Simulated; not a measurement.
# LuNiO2, PBE0: a self-consistent calculation at fixed positions

Program: an electronic-structure code (development build), plane waves with its own PAW datasets. The cell is a known structure type with other elements put in, then strained and with its atoms displaced. It was generated, and needn't be a real material.

## Input

Lengths are in Å, energies in eV and positions fractional. Keys for the starting density, mixing and convergence are left out.

```yaml
crystal:
  lattice:
    - [1.439318, 2.517065, -0.015052]
    - [-1.513827, 2.560082, 0.011778]
    - [-0.019798, -1.695527, 5.09799]
  atoms:
    - { symbol: Lu, position: [0.503594, 0.549149, 0.536003] }
    - { symbol: Ni, position: [0.033357, 0.979011, 0.005483], spin: 2.0 }
    - { symbol: O, position: [0.275227, 0.31157, 0.794086] }
    - { symbol: O, position: [0.74498, 0.726976, 0.186533] }
kpoints:
  mp_grid: { grid: [7, 7, 4], shift: [0, 0, 0] }
magnetization:
  spin_polarized: true
scf:
  occupations: { method: fermi_dirac }
hamiltonian:
  pseudopotentials: { kind: paw }
  xc: pbe0
basis:
  ecutwfc: 420
```

## Result

- Free energy: -21703.3426 eV per cell, -5425.8357 eV per atom (its zero depends on the PAW datasets)
- Energy extrapolated to zero smearing: -21703.3413 eV per cell
- Valence electrons: 55
- k-points at the start of the run: 99
- Spin: collinear
- Total spin moment of the cell: about 1.2 μB

Electrons near each atom are the smooth valence density's integral over a sphere (radii in Å: Lu 1.40, Ni 1.38, O 0.95). The spheres may overlap, only waves up to 11 Å⁻¹ are summed, and the values aren't ionic charges. The spin moments are the program's own, from other spheres that don't overlap.

| Atom | Electrons | Spin moment, μB |
|---|---|---|
| Lu 1 | 23.56 | -0.13 |
| Ni 2 | 18.52 | 1.59 |
| O 3 | 5.94 | 0.06 |
| O 4 | 5.84 | 0.13 |

Long-wave Fourier components of the smooth valence density, as its integral over the cell times exp(-iG·r), in electrons:

| h k l | d, Å | Re | Im |
|---|---|---|---|
| 0 0 1 | 5.096 | -1.32 | 4.48 |
| 0 1 0 | 2.555 | -4.56 | 6.65 |
| 0 0 2 | 2.548 | 20.2 | -8.49 |
| 1 1 -1 | 2.504 | -2.74 | 1.00 |
| 1 0 0 | 2.480 | -3.94 | -2.13 |
| 0 1 -1 | 2.438 | 19.3 | 2.13 |
| 1 1 0 | 2.407 | 19.0 | -4.41 |
| 1 0 -1 | 2.405 | 19.0 | 1.79 |
| 0 1 1 | 2.156 | 28.3 | -6.16 |
| 1 1 -2 | 2.116 | 30.1 | -0.38 |
| 1 0 1 | 2.088 | 29.2 | -5.88 |
| 1 0 -2 | 1.960 | -4.14 | -5.92 |
| 0 1 -2 | 1.960 | -4.29 | 0.95 |
| 1 1 1 | 1.951 | -3.94 | 5.74 |

This state isn't known to be the ground state.
